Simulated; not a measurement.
# BaMg4Sn3, PBE: a self-consistent calculation at fixed positions

Program: an electronic-structure code (development build), plane waves with its own PAW datasets. The cell is a known structure type with other elements put in, at an estimated volume. It was generated, and needn't be a real material.

## Input

Lengths are in Å, energies in eV and positions fractional. Keys for the starting density, mixing and convergence are left out.

```yaml
crystal:
  lattice:
    - [4.828274, 0.0, 0.0]
    - [0.0, 4.828274, 0.0]
    - [0.0, 0.0, 9.113647]
  atoms:
    - { symbol: Ba, position: [0.0, 0.0, 0.0] }
    - { symbol: Mg, position: [0.0, 0.5, 0.31879] }
    - { symbol: Mg, position: [0.5, 0.0, 0.31879] }
    - { symbol: Mg, position: [0.0, 0.5, 0.68121] }
    - { symbol: Mg, position: [0.5, 0.0, 0.68121] }
    - { symbol: Sn, position: [0.0, 0.0, 0.5] }
    - { symbol: Sn, position: [0.5, 0.5, 0.14723] }
    - { symbol: Sn, position: [0.5, 0.5, 0.85277] }
kpoints:
  mp_grid: { grid: [4, 4, 2], shift: [0.0, 0.0, 0.5] }
magnetization:
  spin_polarized: false
scf:
  occupations: { method: fermi_dirac }
  lower_state_search: "off"
hamiltonian:
  pseudopotentials: { kind: paw }
  xc: pbe
basis:
  ecutwfc: 420
```

## Result

- Free energy: -31720.1512 eV per cell, -3965.0189 eV per atom (its zero depends on the PAW datasets)
- Energy extrapolated to zero smearing: -31720.1182 eV per cell
- Valence electrons: 92
- k-points at the start of the run: 6
- Spin: not polarised

Electrons near each atom are the smooth valence density's integral over a sphere (radii in Å: Ba 1.40, Mg 1.40, Sn 1.40). The spheres may overlap, only waves up to 11 Å⁻¹ are summed, and the values aren't ionic charges.

| Atom | Electrons |
|---|---|
| Ba 1 | 7.39 |
| Mg 2 | 8.92 |
| Mg 3 | 8.92 |
| Mg 4 | 8.92 |
| Mg 5 | 8.92 |
| Sn 6 | 12.42 |
| Sn 7 | 12.44 |
| Sn 8 | 12.44 |

Long-wave Fourier components of the smooth valence density, as its integral over the cell times exp(-iG·r), in electrons:

| h k l | d, Å | Re | Im |
|---|---|---|---|
| 0 0 1 | 9.114 | -4.50 | 0.00 |
| 0 1 0 | 4.828 | -4.84 | 0.00 |
| 1 0 0 | 4.828 | -4.84 | 0.00 |
| 0 0 2 | 4.557 | -10.8 | 0.00 |
| 0 1 1 | 4.266 | -17.6 | 0.00 |
| 0 1 -1 | 4.266 | -17.6 | 0.00 |
| 1 0 1 | 4.266 | -17.6 | 0.00 |
| 1 0 -1 | 4.266 | -17.6 | 0.00 |
| 1 1 0 | 3.414 | 1.52 | 0.00 |
| 1 -1 0 | 3.414 | 1.52 | 0.00 |
| 0 1 2 | 3.314 | 17.9 | 0.00 |
| 0 1 -2 | 3.314 | 17.9 | 0.00 |
| 1 0 2 | 3.314 | 17.9 | 0.00 |
| 1 0 -2 | 3.314 | 17.9 | 0.00 |

This state isn't known to be the ground state.
